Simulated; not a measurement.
# FeKS2O8, PBE: a self-consistent calculation at fixed positions

Program: an electronic-structure code (development build), plane waves with its own PAW datasets. The cell is disordered. It was generated, and needn't be a real material.

## Input

Lengths are in Å, energies in eV and positions fractional. Keys for the starting density, mixing and convergence are left out.

```yaml
crystal:
  lattice:
    - [5.968866, 0.224033, 0.11917]
    - [0.636757, 6.332465, -0.043412]
    - [-0.769053, -0.555423, 4.546778]
  atoms:
    - { symbol: Fe, position: [0.335604, 0.336341, 0.332399] }
    - { symbol: K, position: [0.931521, 0.519594, 0.778793] }
    - { symbol: S, position: [0.573085, 0.871818, 0.093048] }
    - { symbol: S, position: [0.446087, 0.51912, 0.897061] }
    - { symbol: O, position: [0.168499, 0.8565, 0.246164] }
    - { symbol: O, position: [0.737796, 0.301491, 0.217791] }
    - { symbol: O, position: [0.219128, 0.083165, 0.60955] }
    - { symbol: O, position: [0.488932, 0.16601, 0.874969] }
    - { symbol: O, position: [0.660677, 0.090895, 0.499343] }
    - { symbol: O, position: [0.825917, 0.087745, 0.895332] }
    - { symbol: O, position: [0.959048, 0.918531, 0.545608] }
    - { symbol: O, position: [0.425018, 0.794031, 0.555388] }
kpoints:
  mp_grid: { grid: [3, 3, 4], shift: [0.0, 0.0, 0.0] }
magnetization:
  spin_polarized: false
scf:
  occupations: { method: fermi_dirac }
  lower_state_search: "off"
hamiltonian:
  pseudopotentials: { kind: paw }
  xc: pbe
basis:
  ecutwfc: 420
```

## Result

- Free energy: -12326.6804 eV per cell, -1027.2234 eV per atom (its zero depends on the PAW datasets)
- Energy extrapolated to zero smearing: -12326.4183 eV per cell
- Valence electrons: 85
- k-points at the start of the run: 19
- Spin: not polarised

Electrons near each atom are the smooth valence density's integral over a sphere (radii in Å: Fe 1.40, K 1.40, S 1.32, O 0.95). The spheres may overlap, only waves up to 11 Å⁻¹ are summed, and the values aren't ionic charges.

| Atom | Electrons |
|---|---|
| Fe 1 | 14.83 |
| K 2 | 7.84 |
| S 3 | 4.82 |
| S 4 | 5.02 |
| O 5 | 5.19 |
| O 6 | 5.26 |
| O 7 | 5.20 |
| O 8 | 5.29 |
| O 9 | 5.23 |
| O 10 | 5.20 |
| O 11 | 5.20 |
| O 12 | 5.22 |

Long-wave Fourier components of the smooth valence density, as its integral over the cell times exp(-iG·r), in electrons:

| h k l | d, Å | Re | Im |
|---|---|---|---|
| 0 1 0 | 6.256 | 8.62 | -13.7 |
| 1 0 0 | 5.865 | -11.4 | -5.34 |
| 0 0 1 | 4.556 | -8.95 | -1.81 |
| 1 1 0 | 4.556 | 2.50 | 12.9 |
| 1 -1 0 | 4.046 | 1.01 | -3.53 |
| 0 1 -1 | 3.922 | -0.54 | -3.43 |
| 1 0 -1 | 3.856 | 7.62 | 3.48 |
| 1 1 -1 | 3.589 | -6.22 | 3.59 |
| 0 1 1 | 3.483 | -12.0 | 3.43 |
| 1 0 1 | 3.386 | -8.93 | 16.7 |
| 0 2 0 | 3.128 | -0.13 | 8.43 |
| 1 -1 -1 | 3.043 | -6.14 | 7.68 |
| 1 -1 1 | 3.008 | -8.09 | -5.17 |
| 1 1 1 | 2.948 | 8.29 | -6.42 |

This state isn't known to be the ground state.
